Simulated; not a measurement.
# Mn2S2, PBEsol +U: a self-consistent calculation at fixed positions

Program: an electronic-structure code (development build), plane waves with its own PAW datasets. The cell is strained, with displaced atoms. It was generated, and needn't be a real material.

## Input

Lengths are in Å, energies in eV and positions fractional. Keys for the starting density, mixing and convergence are left out.

```yaml
crystal:
  lattice:
    - [-2.496464, -0.030338, 2.544196]
    - [2.53949, 0.00662, 2.587221]
    - [0.036958, 5.133689, -0.023717]
  atoms:
    - { symbol: Mn, position: [0.01463, 0.944559, 0.997937], spin: 4.5, spin_axis: [-0.86027, -0.28113, -0.42533] }
    - { symbol: Mn, position: [0.525676, 0.497198, 0.574611], spin: 4.5, spin_axis: [-0.39245, 0.39596, -0.83018] }
    - { symbol: S, position: [0.8973, 0.900046, 0.583191] }
    - { symbol: S, position: [0.457636, 0.498393, 0.94643] }
kpoints:
  mp_grid: { grid: [5, 5, 4], shift: [0.5, 0.0, 0.5] }
magnetization:
  noncollinear: true
  spin_orbit: false
scf:
  occupations: { method: methfessel_paxton, width: 0.047 }
hamiltonian:
  pseudopotentials: { kind: paw }
  xc: pbesol
  hubbard:
    projectors: all-electron-ortho-atomic
    sites: [{ species: Mn, l: d, u_eff: 6.94 }]
basis:
  ecutwfc: 420
```

## Result

- Free energy: -9501.7113 eV per cell, -2375.4278 eV per atom (its zero depends on the PAW datasets)
- Energy extrapolated to zero smearing: -9501.7113 eV per cell
- Valence electrons: 42
- k-points at the start of the run: 100
- Spin: spinor wavefunctions
- Total spin moment of the cell: about (0.0, 0.0, 0.0) μB

Electrons near each atom are the smooth valence density's integral over a sphere (radii in Å: Mn 1.40, S 1.32). The spheres may overlap, only waves up to 11 Å⁻¹ are summed, and the values aren't ionic charges. The spin moments are the program's own, under a smooth weight round each atom that overlaps its neighbours', so an atom can show some of a neighbour's spin and they needn't add up to the total.

| Atom | Electrons | Spin moment (x, y, z), μB |
|---|---|---|
| Mn 1 | 14.27 | -2.23, -3.05, 1.71 |
| Mn 2 | 15.04 | 2.14, 2.92, -1.64 |
| S 3 | 5.91 | 0.10, 0.13, -0.07 |
| S 4 | 5.97 | 0.07, 0.09, -0.05 |

Eigenvalues of the Hubbard occupation matrices (spin and orbital together):

- Mn 1 3d: 0.03 0.03 0.04 0.10 0.14 0.98 0.99 0.99 0.99 1.00
- Mn 2 3d: 0.05 0.05 0.07 0.11 0.23 0.96 0.98 0.99 0.99 0.99

Long-wave Fourier components of the smooth valence density, as its integral over the cell times exp(-iG·r), in electrons:

| h k l | d, Å | Re | Im |
|---|---|---|---|
| 0 0 1 | 5.133 | 1.71 | 9.85 |
| 0 1 0 | 3.625 | -1.39 | 5.75 |
| 1 0 0 | 3.563 | -0.52 | 1.96 |
| 0 1 1 | 2.966 | 13.6 | -2.06 |
| 0 1 -1 | 2.955 | 15.1 | 6.56 |
| 1 0 -1 | 2.951 | 16.2 | -0.27 |
| 1 0 1 | 2.904 | 13.6 | -8.60 |
| 0 0 2 | 2.567 | 17.2 | -7.73 |
| 1 1 0 | 2.565 | 20.6 | 3.38 |
| 1 -1 0 | 2.518 | 21.0 | -5.06 |
| 1 1 -1 | 2.303 | 2.08 | -2.21 |
| 1 1 1 | 2.286 | 1.37 | 7.16 |
| 1 -1 -1 | 2.273 | -0.33 | -7.10 |
| 1 -1 1 | 2.247 | 0.85 | 3.13 |

This state isn't known to be the ground state.
